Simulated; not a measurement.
# SnMnCo2, r2SCANh: a self-consistent calculation at fixed positions

Program: an electronic-structure code (development build), plane waves with its own PAW datasets. The cell is strained, with displaced atoms. It was generated, and needn't be a real material.

## Input

Lengths are in Å, energies in eV and positions fractional. Keys for the starting density, mixing and convergence are left out.

```yaml
crystal:
  lattice:
    - [-0.078493, 2.950861, 3.170608]
    - [2.977653, -0.08565, 3.177766]
    - [2.880539, 2.860903, 0.011464]
  atoms:
    - { symbol: Sn, position: [0.419681, 0.52689, 0.574841] }
    - { symbol: Mn, position: [0.980828, 0.931333, 0.068187], spin: 4.5 }
    - { symbol: Co, position: [0.222302, 0.1837, 0.279462], spin: 3.0 }
    - { symbol: Co, position: [0.772065, 0.749928, 0.780439], spin: 3.0 }
kpoints:
  mp_grid: { grid: [3, 3, 3], shift: [0, 0, 0] }
magnetization:
  spin_polarized: true
scf:
  occupations: { method: fermi_dirac }
hamiltonian:
  pseudopotentials: { kind: paw }
  xc: r2scanh
basis:
  ecutwfc: 500
```

## Result

The hybrid ran on the mesh above. Its free energy and density were then corrected to a 5×5×5 mesh, by adding the change that an r2SCAN run showed between the two meshes.

- Free energy: -20201.8246 eV per cell, -5050.4562 eV per atom (its zero depends on the PAW datasets)
- Valence electrons: 63
- k-points at the start of the run: 14
- Spin: collinear
- Total spin moment of the cell: about 5.8 μB

Electrons near each atom are the smooth valence density's integral over a sphere (radii in Å: Sn 1.40, Mn 1.40, Co 1.39). The spheres may overlap, only waves up to 11 Å⁻¹ are summed, and the values aren't ionic charges. The spin moments are the program's own, from other spheres that don't overlap.

| Atom | Electrons | Spin moment, μB |
|---|---|---|
| Sn 1 | 12.66 | -0.05 |
| Mn 2 | 14.55 | 3.53 |
| Co 3 | 16.88 | 1.35 |
| Co 4 | 16.96 | 1.31 |

Long-wave Fourier components of the smooth valence density, as the integral over the cell of the density times exp(-iG·r), in electrons:

| h k l | d, Å | Re | Im |
|---|---|---|---|
| 0 1 0 | 3.568 | 6.75 | 7.56 |
| 1 0 0 | 3.557 | 7.48 | -3.06 |
| 1 1 1 | 3.427 | -7.63 | 2.22 |
| 0 0 1 | 3.410 | 2.18 | -0.56 |
| 1 1 0 | 3.168 | -6.48 | 3.04 |
| 0 1 1 | 2.964 | -7.79 | -5.33 |
| 1 0 1 | 2.945 | -6.56 | 1.37 |
| 1 2 1 | 2.171 | 29.1 | 6.74 |
| 2 1 1 | 2.159 | 30.8 | 4.98 |
| 1 0 -1 | 2.158 | 29.8 | 13.1 |
| 0 1 -1 | 2.155 | 29.1 | 15.5 |
| 1 -1 0 | 2.154 | 32.1 | -2.82 |
| 1 1 2 | 2.030 | 29.4 | -7.99 |
| 1 2 0 | 1.899 | -9.87 | 0.92 |

This state isn't known to be the ground state. The atoms' spin moments are those before the correction to the finer mesh.
